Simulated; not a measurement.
# Sn2S4N4C4, r2SCAN: a self-consistent calculation at fixed positions

Program: an electronic-structure code (development build), plane waves with its own PAW datasets. The cell matches entry 7237580 of the Crystallography Open Database, at 0.974 times its volume per atom.

## Input

Lengths are in Å, energies in eV and positions fractional. Keys for the starting density, mixing and convergence are left out.

```yaml
crystal:
  lattice:
    - [4.83565919, 0.0, 0.0]
    - [-0.31609386, 5.60990777, 0.0]
    - [-1.28533669, -1.89202401, 9.83103031]
  atoms:
    - { symbol: Sn, position: [0.67838, 0.18264, 0.24364] }
    - { symbol: Sn, position: [0.32162, 0.81736, 0.75636] }
    - { symbol: S, position: [0.23741, 0.86145, 0.09592] }
    - { symbol: S, position: [0.76259, 0.13855, 0.90408] }
    - { symbol: S, position: [0.1209, 0.2832, 0.62518] }
    - { symbol: S, position: [0.8791, 0.7168, 0.37482] }
    - { symbol: "N", position: [0.3627, 0.4093, 0.15043] }
    - { symbol: "N", position: [0.6373, 0.5907, 0.84957] }
    - { symbol: "N", position: [0.4208, 0.2229, 0.40715] }
    - { symbol: "N", position: [0.5792, 0.7771, 0.59285] }
    - { symbol: C, position: [0.3161, 0.598, 0.12839] }
    - { symbol: C, position: [0.6839, 0.402, 0.87161] }
    - { symbol: C, position: [0.3003, 0.2494, 0.49937] }
    - { symbol: C, position: [0.6997, 0.7506, 0.50063] }
kpoints:
  mp_grid: { grid: [4, 3, 2], shift: [0.5, 0.5, 0.5] }
magnetization:
  spin_polarized: false
scf:
  occupations: { method: fermi_dirac, width: 0.0337 }
  lower_state_search: "off"
hamiltonian:
  pseudopotentials: { kind: paw }
  xc: r2scan
basis:
  ecutwfc: 500
```

## Result

- Free energy: -18244.4182 eV per cell, -1303.1727 eV per atom (its zero depends on the PAW datasets)
- Energy extrapolated to zero smearing: -18244.4182 eV per cell
- Valence electrons: 88
- k-points at the start of the run: 12
- Spin: not polarised

Electrons near each atom are the smooth valence density's integral over a sphere (radii in Å: Sn 1.40, S 1.32, N 1.02, C 1.06). The spheres may overlap, only waves up to 11 Å⁻¹ are summed, and the values aren't ionic charges.

| Atom | Electrons |
|---|---|
| Sn 1 | 12.05 |
| Sn 2 | 12.05 |
| S 3 | 5.68 |
| S 4 | 5.68 |
| S 5 | 5.68 |
| S 6 | 5.68 |
| N 7 | 5.42 |
| N 8 | 5.42 |
| N 9 | 5.44 |
| N 10 | 5.44 |
| C 11 | 4.93 |
| C 12 | 4.93 |
| C 13 | 4.94 |
| C 14 | 4.94 |

Long-wave Fourier components of the smooth valence density, as its integral over the cell times exp(-iG·r), in electrons:

| h k l | d, Å | Re | Im |
|---|---|---|---|
| 0 0 1 | 9.831 | -2.41 | 0.00 |
| 0 1 0 | 5.509 | 2.19 | 0.00 |
| 0 1 -1 | 5.247 | 13.5 | 0.00 |
| 0 0 2 | 4.915 | -11.9 | 0.00 |
| 1 0 0 | 4.780 | -19.9 | 0.00 |
| 1 0 -1 | 4.557 | -7.87 | 0.00 |
| 0 1 1 | 4.460 | -18.4 | 0.00 |
| 1 0 1 | 4.080 | 5.70 | 0.00 |
| 0 1 -2 | 4.070 | -6.56 | 0.00 |
| 1 -1 0 | 3.765 | -6.20 | 0.00 |
| 1 0 -2 | 3.695 | 22.3 | 0.00 |
| 1 -1 1 | 3.538 | -15.8 | 0.00 |
| 1 1 -1 | 3.529 | -4.47 | 0.00 |
| 1 -1 -1 | 3.494 | -4.94 | 0.00 |

This state isn't known to be the ground state.
